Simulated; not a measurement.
# Ca2C2O6, PBE: a self-consistent calculation at fixed positions

Program: an electronic-structure code (development build), plane waves with its own PAW datasets. The cell matches entry 9014611 of the Crystallography Open Database, at 1.041 times its volume per atom.

## Input

Lengths are in Å, energies in eV and positions fractional. Keys for the starting density, mixing and convergence are left out.

```yaml
crystal:
  lattice:
    - [2.522353, 4.368842, 0.0]
    - [-2.522353, 4.368842, 0.0]
    - [0.0, -2.912561, 5.848078]
  atoms:
    - { symbol: Ca, position: [0.0, 0.0, 0.0] }
    - { symbol: Ca, position: [0.5, 0.5, 0.5] }
    - { symbol: C, position: [0.25, 0.25, 0.75] }
    - { symbol: C, position: [0.75, 0.75, 0.25] }
    - { symbol: O, position: [0.5023, 0.9977, 0.75] }
    - { symbol: O, position: [0.25, 0.5023, 0.75] }
    - { symbol: O, position: [0.9977, 0.25, 0.75] }
    - { symbol: O, position: [0.4977, 0.0023, 0.25] }
    - { symbol: O, position: [0.75, 0.4977, 0.25] }
    - { symbol: O, position: [0.0023, 0.75, 0.25] }
kpoints:
  mp_grid: { grid: [4, 4, 3], shift: [0.5, 0.5, 0.0] }
magnetization:
  spin_polarized: false
scf:
  occupations: { method: fermi_dirac }
  lower_state_search: "off"
hamiltonian:
  pseudopotentials: { kind: paw }
  xc: pbe
basis:
  ecutwfc: 420
```

## Result

- Free energy: -7548.0431 eV per cell, -754.8043 eV per atom (its zero depends on the PAW datasets)
- Energy extrapolated to zero smearing: -7548.0431 eV per cell
- Valence electrons: 64
- k-points at the start of the run: 16
- Spin: not polarised

Electrons near each atom are the smooth valence density's integral over a sphere (radii in Å: Ca 1.40, C 1.06, O 0.95). The spheres may overlap, only waves up to 11 Å⁻¹ are summed, and the values aren't ionic charges.

| Atom | Electrons |
|---|---|
| Ca 1 | 8.45 |
| Ca 2 | 8.45 |
| C 3 | 6.14 |
| C 4 | 6.14 |
| O 5 | 6.00 |
| O 6 | 6.00 |
| O 7 | 6.00 |
| O 8 | 6.00 |
| O 9 | 6.00 |
| O 10 | 6.00 |

Long-wave Fourier components of the smooth valence density, as its integral over the cell times exp(-iG·r), in electrons:

| h k l | d, Å | Re | Im |
|---|---|---|---|
| 0 1 -1 | 3.911 | -1.48 | 0.00 |
| 1 0 -1 | 3.911 | -1.48 | 0.00 |
| 1 1 0 | 3.911 | -1.48 | 0.00 |
| 0 1 1 | 3.095 | 24.5 | 0.00 |
| 1 0 1 | 3.095 | 24.5 | 0.00 |
| 1 1 -2 | 3.095 | 24.5 | 0.00 |
| 0 0 2 | 2.924 | -19.7 | 0.00 |
| 1 2 -1 | 2.522 | 4.58 | 0.00 |
| 1 -1 0 | 2.522 | 4.58 | 0.00 |
| 2 1 -1 | 2.522 | 4.58 | 0.00 |
| 1 2 0 | 2.316 | -14.8 | 0.00 |
| 1 2 -2 | 2.316 | 14.8 | 0.00 |
| 1 -1 1 | 2.316 | -14.8 | 0.00 |
| 1 -1 -1 | 2.316 | 14.8 | 0.00 |

This state isn't known to be the ground state.
